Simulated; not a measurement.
# Bi2Fe2O10P2, revPBE: a self-consistent calculation at fixed positions

Program: an electronic-structure code (development build), plane waves with its own PAW datasets. The cell is a known structure type with other elements put in, at an estimated volume. It was generated, and needn't be a real material.

## Input

Lengths are in Å, energies in eV and positions fractional. Keys for the starting density, mixing and convergence are left out.

```yaml
crystal:
  lattice:
    - [3.85472978, 5.54286879, 0.0]
    - [-3.65651147, 5.54286879, 0.0]
    - [-1.84956685, -0.54582038, 4.85720021]
  atoms:
    - { symbol: Bi, position: [0.9552, 0.275, 0.8972] }
    - { symbol: Bi, position: [0.0448, 0.725, 0.1028] }
    - { symbol: Fe, position: [0.725, 0.1388, 0.323] }
    - { symbol: Fe, position: [0.275, 0.8612, 0.677] }
    - { symbol: O, position: [0.926, 0.003, 0.7331] }
    - { symbol: O, position: [0.074, 0.997, 0.2669] }
    - { symbol: P, position: [0.3761, 0.3219, 0.6492] }
    - { symbol: P, position: [0.6239, 0.6781, 0.3508] }
    - { symbol: O, position: [0.236, 0.555, 0.614] }
    - { symbol: O, position: [0.764, 0.445, 0.386] }
    - { symbol: O, position: [0.2954, 0.1625, 0.757] }
    - { symbol: O, position: [0.7046, 0.8375, 0.243] }
    - { symbol: O, position: [0.458, 0.25, 0.399] }
    - { symbol: O, position: [0.542, 0.75, 0.601] }
    - { symbol: O, position: [0.5919, 0.2893, 0.9002] }
    - { symbol: O, position: [0.4081, 0.7107, 0.0998] }
kpoints:
  mp_grid: { grid: [3, 3, 4], shift: [0.0, 0.0, 0.0] }
magnetization:
  spin_polarized: false
scf:
  occupations: { method: gaussian, width: 0.0708 }
  lower_state_search: "off"
hamiltonian:
  pseudopotentials: { kind: paw }
  xc: revpbe
basis:
  ecutwfc: 420
```

## Result

- Free energy: -40982.1594 eV per cell, -2561.3850 eV per atom (its zero depends on the PAW datasets)
- Energy extrapolated to zero smearing: -40982.1594 eV per cell
- Valence electrons: 132
- k-points at the start of the run: 19
- Spin: not polarised

Electrons near each atom are the smooth valence density's integral over a sphere (radii in Å: Bi 1.40, Fe 1.40, O 0.95, P 1.39). The spheres may overlap, only waves up to 11 Å⁻¹ are summed, and the values aren't ionic charges.

| Atom | Electrons |
|---|---|
| Bi 1 | 12.66 |
| Bi 2 | 12.66 |
| Fe 3 | 15.80 |
| Fe 4 | 15.80 |
| O 5 | 5.67 |
| O 6 | 5.67 |
| P 7 | 10.07 |
| P 8 | 10.07 |
| O 9 | 5.99 |
| O 10 | 5.99 |
| O 11 | 5.94 |
| O 12 | 5.94 |
| O 13 | 5.85 |
| O 14 | 5.85 |
| O 15 | 5.87 |
| O 16 | 5.87 |

Long-wave Fourier components of the smooth valence density, as its integral over the cell times exp(-iG·r), in electrons:

| h k l | d, Å | Re | Im |
|---|---|---|---|
| 0 1 0 | 5.985 | 15.4 | 0.00 |
| 1 0 0 | 5.862 | 1.11 | 0.00 |
| 1 1 0 | 5.508 | 26.7 | 0.00 |
| 0 0 1 | 4.857 | -6.79 | 0.00 |
| 1 0 -1 | 4.635 | -10.9 | 0.00 |
| 0 1 1 | 4.315 | 0.36 | 0.00 |
| 1 1 -1 | 3.863 | -18.6 | 0.00 |
| 1 -1 0 | 3.512 | -14.4 | 0.00 |
| 1 -1 -1 | 3.493 | -0.64 | 0.00 |
| 1 1 1 | 3.457 | 18.1 | 0.00 |
| 0 1 -1 | 3.392 | -6.73 | 0.00 |
| 1 2 0 | 3.285 | 20.5 | 0.00 |
| 2 1 0 | 3.224 | 0.34 | 0.00 |
| 1 0 1 | 3.220 | 41.7 | 0.00 |

This state isn't known to be the ground state.
